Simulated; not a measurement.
# CsO2Cr3, a composed functional: a self-consistent calculation at fixed positions

Program: an electronic-structure code (development build), plane waves with its own PAW datasets. The cell is a known structure type with other elements put in, at an estimated volume. It was generated, and needn't be a real material.

## Input

Lengths are in Å, energies in eV and positions fractional. Keys for the starting density, mixing and convergence are left out.

```yaml
crystal:
  lattice:
    - [2.64912942, 4.58842462, 0.0]
    - [-2.64912942, 4.58842462, 0.0]
    - [0.0, 0.0, 5.49202454]
  atoms:
    - { symbol: Cs, position: [0.0, 0.0, 0.5] }
    - { symbol: O, position: [0.3333, 0.3334, 0.19] }
    - { symbol: O, position: [0.6667, 0.6666, 0.81] }
    - { symbol: Cr, position: [0.5, 0.0, 0.0], spin: 2.1 }
    - { symbol: Cr, position: [0.5, 0.5, 0.0], spin: 2.1 }
    - { symbol: Cr, position: [0.0, 0.5, 0.0], spin: 2.1 }
  symmetry: { detect: false, time_reversal: true }
kpoints:
  mp_grid: { grid: [2, 2, 2], shift: [0, 0, 0] }
magnetization:
  spin_polarized: true
scf:
  occupations: { method: fermi_dirac }
hamiltonian:
  pseudopotentials: { kind: paw }
  xc:
    exchange: pbe
    correlation: pbe
    exx: { coeff: 0.144, omega: 0.179 }
basis:
  ecutwfc: 420
```

## Result

The hybrid ran on the mesh above. Its free energy and density were then corrected to a 4×4×4 mesh, by adding the change that a PBE run showed between the two meshes.

- Free energy: -16938.5540 eV per cell, -2823.0923 eV per atom (its zero depends on the PAW datasets)
- Valence electrons: 63
- k-points at the start of the run: 8
- Spin: collinear
- Total spin moment of the cell: about 3.5 μB

Electrons near each atom are the smooth valence density's integral over a sphere (radii in Å: Cs 1.40, O 0.95, Cr 1.40). The spheres may overlap, only waves up to 11 Å⁻¹ are summed, and the values aren't ionic charges. The spin moments are the program's own, from other spheres that don't overlap.

| Atom | Electrons | Spin moment, μB |
|---|---|---|
| Cs 1 | 6.69 | 0.01 |
| O 2 | 5.85 | -0.01 |
| O 3 | 5.85 | -0.01 |
| Cr 4 | 13.92 | 2.71 |
| Cr 5 | 13.92 | 2.71 |
| Cr 6 | 13.94 | -2.70 |

Long-wave Fourier components of the smooth valence density, as its integral over the cell times exp(-iG·r), in electrons:

| h k l | d, Å | Re | Im |
|---|---|---|---|
| 0 0 1 | 5.492 | 34.4 | 0.00 |
| 0 1 0 | 4.588 | -11.5 | 0.00 |
| 1 0 0 | 4.588 | -11.5 | 0.00 |
| 1 1 0 | 4.588 | -11.5 | 0.00 |
| 0 1 1 | 3.521 | -23.9 | 0.00 |
| 0 1 -1 | 3.521 | -8.09 | 0.00 |
| 1 0 1 | 3.521 | -23.9 | 0.00 |
| 1 0 -1 | 3.521 | -8.04 | 0.00 |
| 1 1 1 | 3.521 | -8.08 | 0.00 |
| 1 1 -1 | 3.521 | -23.9 | 0.00 |
| 0 0 2 | 2.746 | 22.9 | 0.00 |
| 1 -1 0 | 2.649 | 1.95 | 0.00 |
| 1 2 0 | 2.649 | 1.94 | 0.00 |
| 2 1 0 | 2.649 | 1.95 | 0.00 |

This state isn't known to be the ground state.
